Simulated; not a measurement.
# O4Ag2Ga2, PBE: a self-consistent calculation at fixed positions

Program: an electronic-structure code (development build), plane waves with its own PAW datasets. The cell is strained, with displaced atoms. It was generated, and needn't be a real material.

## Input

Lengths are in Å, energies in eV and positions fractional. Keys for the starting density, mixing and convergence are left out.

```yaml
crystal:
  lattice:
    - [3.109174, 0.058031, -0.082466]
    - [-1.50433, 2.585883, 0.056703]
    - [-0.336579, 0.072908, 12.351311]
  atoms:
    - { symbol: O, position: [0.359581, 0.684168, 0.082355] }
    - { symbol: O, position: [0.665183, 0.344332, 0.581208] }
    - { symbol: O, position: [0.314269, 0.662495, 0.418207] }
    - { symbol: O, position: [0.653257, 0.302443, 0.917931] }
    - { symbol: Ag, position: [0.287967, 0.633605, 0.24763] }
    - { symbol: Ag, position: [0.703656, 0.375105, 0.75466] }
    - { symbol: Ga, position: [0.996132, 0.975356, 0.0032] }
    - { symbol: Ga, position: [0.038293, 0.026494, 0.500193] }
kpoints:
  mp_grid: { grid: [7, 7, 2], shift: [0.5, 0.5, 0.0] }
magnetization:
  spin_polarized: false
scf:
  occupations: { method: fermi_dirac }
  lower_state_search: "off"
hamiltonian:
  pseudopotentials: { kind: paw }
  xc: pbe
basis:
  ecutwfc: 420
```

## Result

- Free energy: -25016.4496 eV per cell, -3127.0562 eV per atom (its zero depends on the PAW datasets)
- Energy extrapolated to zero smearing: -25016.4484 eV per cell
- Valence electrons: 88
- k-points at the start of the run: 50
- Spin: not polarised

Electrons near each atom are the smooth valence density's integral over a sphere (radii in Å: O 0.95, Ag 1.40, Ga 1.40). The spheres may overlap, only waves up to 11 Å⁻¹ are summed, and the values aren't ionic charges.

| Atom | Electrons |
|---|---|
| O 1 | 5.73 |
| O 2 | 5.69 |
| O 3 | 5.71 |
| O 4 | 5.71 |
| Ag 5 | 18.13 |
| Ag 6 | 18.13 |
| Ga 7 | 12.62 |
| Ga 8 | 12.70 |

Long-wave Fourier components of the smooth valence density, as the integral over the cell of the density times exp(-iG·r), in electrons:

| h k l | d, Å | Re | Im |
|---|---|---|---|
| 0 0 1 | 12.337 | 0.77 | -0.26 |
| 0 0 2 | 6.169 | 0.76 | 0.02 |
| 0 0 3 | 4.112 | -2.15 | -0.53 |
| 0 0 4 | 3.084 | 35.5 | -1.52 |
| 1 0 0 | 2.715 | 1.87 | -2.02 |
| 1 0 -1 | 2.674 | 28.0 | 3.58 |
| 1 0 1 | 2.629 | -29.6 | 1.89 |
| 1 -1 0 | 2.625 | -3.48 | -2.33 |
| 0 1 0 | 2.613 | -6.34 | 0.30 |
| 1 -1 -1 | 2.595 | -26.2 | -0.91 |
| 0 1 1 | 2.563 | 23.9 | 1.86 |
| 0 1 -1 | 2.550 | -22.0 | 2.83 |
| 1 -1 1 | 2.541 | 24.9 | 0.88 |
| 1 0 -2 | 2.523 | 17.8 | -1.73 |

This state isn't known to be the ground state.
